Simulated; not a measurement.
# Al17N18, r2SCAN: a self-consistent calculation at fixed positions

Program: an electronic-structure code (development build), plane waves with its own PAW datasets. The cell is a crystal's, with a point defect. It was generated, and needn't be a real material.

## Input

Lengths are in Å, energies in eV and positions fractional. Keys for the starting density, mixing and convergence are left out.

```yaml
crystal:
  lattice:
    - [9.33809921, 0.0, 0.0]
    - [-4.6690496, 8.08703114, 0.0]
    - [0.0, 0.0, 5.02701007]
  atoms:
    - { symbol: Al, position: [0.111111111, 0.222222222, 0.0] }
    - { symbol: Al, position: [0.111111111, 0.555555556, 0.0] }
    - { symbol: Al, position: [0.444444444, 0.888888889, 0.0] }
    - { symbol: Al, position: [0.444444444, 0.222222222, 0.0] }
    - { symbol: Al, position: [0.444444444, 0.555555556, 0.0] }
    - { symbol: Al, position: [0.777777778, 0.888888889, 0.0] }
    - { symbol: Al, position: [0.777777778, 0.222222222, 0.0] }
    - { symbol: Al, position: [0.777777778, 0.555555556, 0.0] }
    - { symbol: Al, position: [0.222222222, 0.777777778, 0.5] }
    - { symbol: Al, position: [0.222222222, 0.111111111, 0.5] }
    - { symbol: Al, position: [0.222222222, 0.444444444, 0.5] }
    - { symbol: Al, position: [0.555555556, 0.777777778, 0.5] }
    - { symbol: Al, position: [0.555555556, 0.111111111, 0.5] }
    - { symbol: Al, position: [0.555555556, 0.444444444, 0.5] }
    - { symbol: Al, position: [0.888888889, 0.777777778, 0.5] }
    - { symbol: Al, position: [0.888888889, 0.111111111, 0.5] }
    - { symbol: Al, position: [0.888888889, 0.444444444, 0.5] }
    - { symbol: "N", position: [0.111111111, 0.888888889, 0.379], spin: 0.25 }
    - { symbol: "N", position: [0.111111111, 0.222222222, 0.379] }
    - { symbol: "N", position: [0.111111111, 0.555555556, 0.379] }
    - { symbol: "N", position: [0.444444444, 0.888888889, 0.379] }
    - { symbol: "N", position: [0.444444444, 0.222222222, 0.379] }
    - { symbol: "N", position: [0.444444444, 0.555555556, 0.379] }
    - { symbol: "N", position: [0.777777778, 0.888888889, 0.379] }
    - { symbol: "N", position: [0.777777778, 0.222222222, 0.379] }
    - { symbol: "N", position: [0.777777778, 0.555555556, 0.379] }
    - { symbol: "N", position: [0.222222222, 0.777777778, 0.879], spin: 0.25 }
    - { symbol: "N", position: [0.222222222, 0.111111111, 0.879], spin: 0.25 }
    - { symbol: "N", position: [0.222222222, 0.444444444, 0.879] }
    - { symbol: "N", position: [0.555555556, 0.777777778, 0.879] }
    - { symbol: "N", position: [0.555555556, 0.111111111, 0.879] }
    - { symbol: "N", position: [0.555555556, 0.444444444, 0.879] }
    - { symbol: "N", position: [0.888888889, 0.777777778, 0.879], spin: 0.25 }
    - { symbol: "N", position: [0.888888889, 0.111111111, 0.879] }
    - { symbol: "N", position: [0.888888889, 0.444444444, 0.879] }
kpoints:
  mp_grid: { grid: [3, 3, 4], shift: [0.0, 0.0, 0.5] }
magnetization:
  spin_polarized: true
scf:
  occupations: { method: fermi_dirac }
hamiltonian:
  pseudopotentials: { kind: paw }
  xc: r2scan
basis:
  ecutwfc: 500
total_charge: -2
```

## Result

- Free energy: -16146.6068 eV per cell, -461.3316 eV per atom (its zero depends on the PAW datasets)
- Energy extrapolated to zero smearing: -16146.5759 eV per cell
- Valence electrons: 143
- k-points at the start of the run: 8
- Spin: collinear
- Total spin moment of the cell: about 1.0 μB

Electrons near each atom are the smooth valence density's integral over a sphere (radii in Å: Al 1.40, N 1.02). The spheres may overlap, only waves up to 11 Å⁻¹ are summed, and the values aren't ionic charges. The spin moments are the program's own, from other spheres that don't overlap.

| Atom | Electrons | Spin moment, μB |
|---|---|---|
| Al 1 | 3.43 | 0.00 |
| Al 2 | 3.43 | 0.00 |
| Al 3 | 3.43 | 0.00 |
| Al 4 | 3.43 | 0.00 |
| Al 5 | 3.41 | 0.00 |
| Al 6 | 3.43 | 0.00 |
| Al 7 | 3.45 | 0.00 |
| Al 8 | 3.43 | 0.00 |
| Al 9 | 3.39 | 0.00 |
| Al 10 | 3.39 | 0.00 |
| Al 11 | 3.42 | 0.00 |
| Al 12 | 3.42 | 0.00 |
| Al 13 | 3.42 | 0.00 |
| Al 14 | 3.42 | 0.00 |
| Al 15 | 3.39 | 0.00 |
| Al 16 | 3.42 | 0.00 |
| Al 17 | 3.42 | 0.00 |
| N 18 | 4.94 | 0.49 |
| N 19 | 5.23 | 0.00 |
| N 20 | 5.23 | 0.00 |
| N 21 | 5.23 | 0.00 |
| N 22 | 5.23 | 0.00 |
| N 23 | 5.23 | 0.00 |
| N 24 | 5.23 | 0.00 |
| N 25 | 5.23 | 0.00 |
| N 26 | 5.23 | 0.00 |
| N 27 | 5.03 | 0.08 |
| N 28 | 5.03 | 0.08 |
| N 29 | 5.23 | 0.01 |
| N 30 | 5.23 | 0.01 |
| N 31 | 5.23 | 0.00 |
| N 32 | 5.23 | 0.01 |
| N 33 | 5.03 | 0.08 |
| N 34 | 5.23 | 0.00 |
| N 35 | 5.23 | 0.00 |

Long-wave Fourier components of the smooth valence density, as its integral over the cell times exp(-iG·r), in electrons:

| h k l | d, Å | Re | Im |
|---|---|---|---|
| 1 0 0 | 8.087 | -1.63 | 1.31 |
| 1 -1 0 | 8.087 | -0.32 | 2.06 |
| 0 1 0 | 8.087 | -1.63 | -1.31 |
| 0 0 1 | 5.027 | -1.17 | 0.34 |
| 2 -1 0 | 4.669 | 0.72 | 1.24 |
| 1 1 0 | 4.669 | -1.43 | 0.00 |
| 1 -2 0 | 4.669 | 0.72 | 1.24 |
| 1 0 1 | 4.269 | -0.69 | 0.69 |
| 1 0 -1 | 4.269 | -0.93 | 0.57 |
| 1 -1 1 | 4.269 | -0.03 | 1.09 |
| 1 -1 -1 | 4.269 | -0.25 | 0.94 |
| 0 1 1 | 4.269 | -0.93 | -0.57 |
| 0 1 -1 | 4.269 | -0.69 | -0.69 |
| 2 0 0 | 4.043 | -0.43 | 1.06 |

This state isn't known to be the ground state.
